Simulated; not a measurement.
# CoCl2, r2SCAN +U with spin-orbit coupling: a self-consistent calculation at fixed positions

Program: an electronic-structure code (development build), plane waves with its own PAW datasets. The cell is strained, with displaced atoms. It was generated, and needn't be a real material.

## Input

Lengths are in Å, energies in eV and positions fractional. Keys for the starting density, mixing and convergence are left out.

```yaml
crystal:
  lattice:
    - [3.571311, -0.000665, -0.010718]
    - [-1.786232, 3.101626, 0.003939]
    - [-1.803303, 1.031424, 5.834275]
  atoms:
    - { symbol: Co, position: [0.027179, 0.032489, 0.991731], spin: 3, spin_axis: [-0.29118, 0.16654, 0.94206] }
    - { symbol: Cl, position: [0.624393, 0.39237, 0.80005] }
    - { symbol: Cl, position: [0.42089, 0.571209, 0.228058] }
kpoints:
  mp_grid: { grid: [6, 6, 3], shift: [0.5, 0.0, 0.5] }
magnetization:
  noncollinear: true
  spin_orbit: true
scf:
  occupations: { method: fermi_dirac }
hamiltonian:
  pseudopotentials: { kind: paw_fr }
  xc: r2scan
  hubbard:
    projectors: all-electron-ortho-atomic
    sites: [{ species: Co, l: d, u: 7.76, j: 0.67 }]
basis:
  ecutwfc: 500
```

## Result

- Free energy: -7298.6025 eV per cell, -2432.8675 eV per atom (its zero depends on the PAW datasets)
- Energy extrapolated to zero smearing: -7298.6025 eV per cell
- Valence electrons: 31
- k-points at the start of the run: 108
- Spin: spinor wavefunctions
- Total spin moment of the cell: about (-0.9, 0.5, 2.8) μB

Electrons near each atom are the smooth valence density's integral over a sphere (radii in Å: Co 1.39, Cl 1.28). The spheres may overlap, only waves up to 11 Å⁻¹ are summed, and the values aren't ionic charges. The spin moments are the program's own, under a smooth weight round each atom that overlaps its neighbours', so an atom can show some of a neighbour's spin and they needn't add up to the total.

| Atom | Electrons | Spin moment (x, y, z), μB |
|---|---|---|
| Co 1 | 16.17 | -0.78, 0.45, 2.52 |
| Cl 2 | 6.39 | -0.04, 0.02, 0.11 |
| Cl 3 | 6.32 | -0.03, 0.01, 0.08 |

Eigenvalues of the Hubbard occupation matrices (spin and orbital together):

- Co 1 3d: 0.02 0.09 0.10 1.00 1.00 1.00 1.00 1.00 1.00 1.00

Long-wave Fourier components of the smooth valence density, as its integral over the cell times exp(-iG·r), in electrons:

| h k l | d, Å | Re | Im |
|---|---|---|---|
| 0 0 1 | 5.829 | 17.8 | 0.50 |
| 0 1 0 | 3.054 | 6.12 | -3.25 |
| 1 -1 -1 | 3.050 | 6.56 | 0.79 |
| 1 0 0 | 3.044 | 6.55 | -1.30 |
| 1 0 -1 | 2.922 | 14.6 | -2.84 |
| 0 1 1 | 2.922 | 14.3 | -1.80 |
| 0 0 2 | 2.915 | 6.28 | 2.33 |
| 1 -1 0 | 2.914 | 14.5 | -0.20 |
| 1 -1 -2 | 2.532 | 7.37 | -0.46 |
| 0 1 -1 | 2.531 | 7.21 | -3.67 |
| 1 0 1 | 2.519 | 7.27 | -0.42 |
| 1 0 -2 | 2.324 | 14.6 | -2.79 |
| 0 1 2 | 2.319 | 15.0 | -1.33 |
| 1 -1 1 | 2.313 | 14.7 | -0.50 |

This state isn't known to be the ground state.
